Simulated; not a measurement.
# NNiLi, LDA: a self-consistent calculation at fixed positions

Program: an electronic-structure code (development build), plane waves with its own PAW datasets. The cell is a known structure type with other elements put in, then strained and with its atoms displaced. It was generated, and needn't be a real material.

## Input

Lengths are in Å, energies in eV and positions fractional. Keys for the starting density, mixing and convergence are left out.

```yaml
crystal:
  lattice:
    - [0.064107, 2.350838, 2.371788]
    - [2.386676, 0.023674, 2.41222]
    - [2.348332, 2.352926, 0.062019]
  atoms:
    - { symbol: "N", position: [0.988652, 0.999399, 0.004012] }
    - { symbol: Ni, position: [0.762176, 0.73009, 0.754784] }
    - { symbol: Li, position: [0.264523, 0.248839, 0.247433] }
kpoints:
  mp_grid: { grid: [7, 7, 7], shift: [0.5, 0.0, 0.5] }
magnetization:
  spin_polarized: false
scf:
  occupations: { method: gaussian, width: 0.139 }
  lower_state_search: "off"
hamiltonian:
  pseudopotentials: { kind: paw }
  xc: lda
basis:
  ecutwfc: 420
```

## Result

- Free energy: -6349.0831 eV per cell, -2116.3610 eV per atom (its zero depends on the PAW datasets)
- Energy extrapolated to zero smearing: -6349.0698 eV per cell
- Valence electrons: 26
- k-points at the start of the run: 172
- Spin: not polarised

Electrons near each atom are the smooth valence density's integral over a sphere (radii in Å: N 1.02, Ni 1.38, Li 1.40). The spheres may overlap, only waves up to 11 Å⁻¹ are summed, and the values aren't ionic charges.

| Atom | Electrons |
|---|---|
| N 1 | 4.81 |
| Ni 2 | 18.04 |
| Li 3 | 4.18 |

Long-wave Fourier components of the smooth valence density, as its integral over the cell times exp(-iG·r), in electrons:

| h k l | d, Å | Re | Im |
|---|---|---|---|
| 1 1 1 | 2.766 | 3.51 | -11.0 |
| 0 1 0 | 2.729 | 1.49 | 11.0 |
| 0 0 1 | 2.670 | 3.44 | 10.9 |
| 1 0 0 | 2.667 | 3.82 | 11.2 |
| 1 1 0 | 2.359 | -10.9 | -0.23 |
| 1 0 1 | 2.340 | -10.8 | 1.51 |
| 0 1 1 | 2.334 | -10.8 | -1.22 |
| 1 2 1 | 1.696 | 11.6 | 1.28 |
| 2 1 1 | 1.669 | 11.4 | -0.55 |
| 1 1 2 | 1.661 | 11.4 | -0.13 |
| 0 1 -1 | 1.654 | 11.3 | 1.38 |
| 1 -1 0 | 1.644 | 11.1 | -1.77 |
| 1 0 -1 | 1.624 | 11.1 | -0.41 |
| 2 2 1 | 1.442 | 0.18 | 6.38 |

This state isn't known to be the ground state.
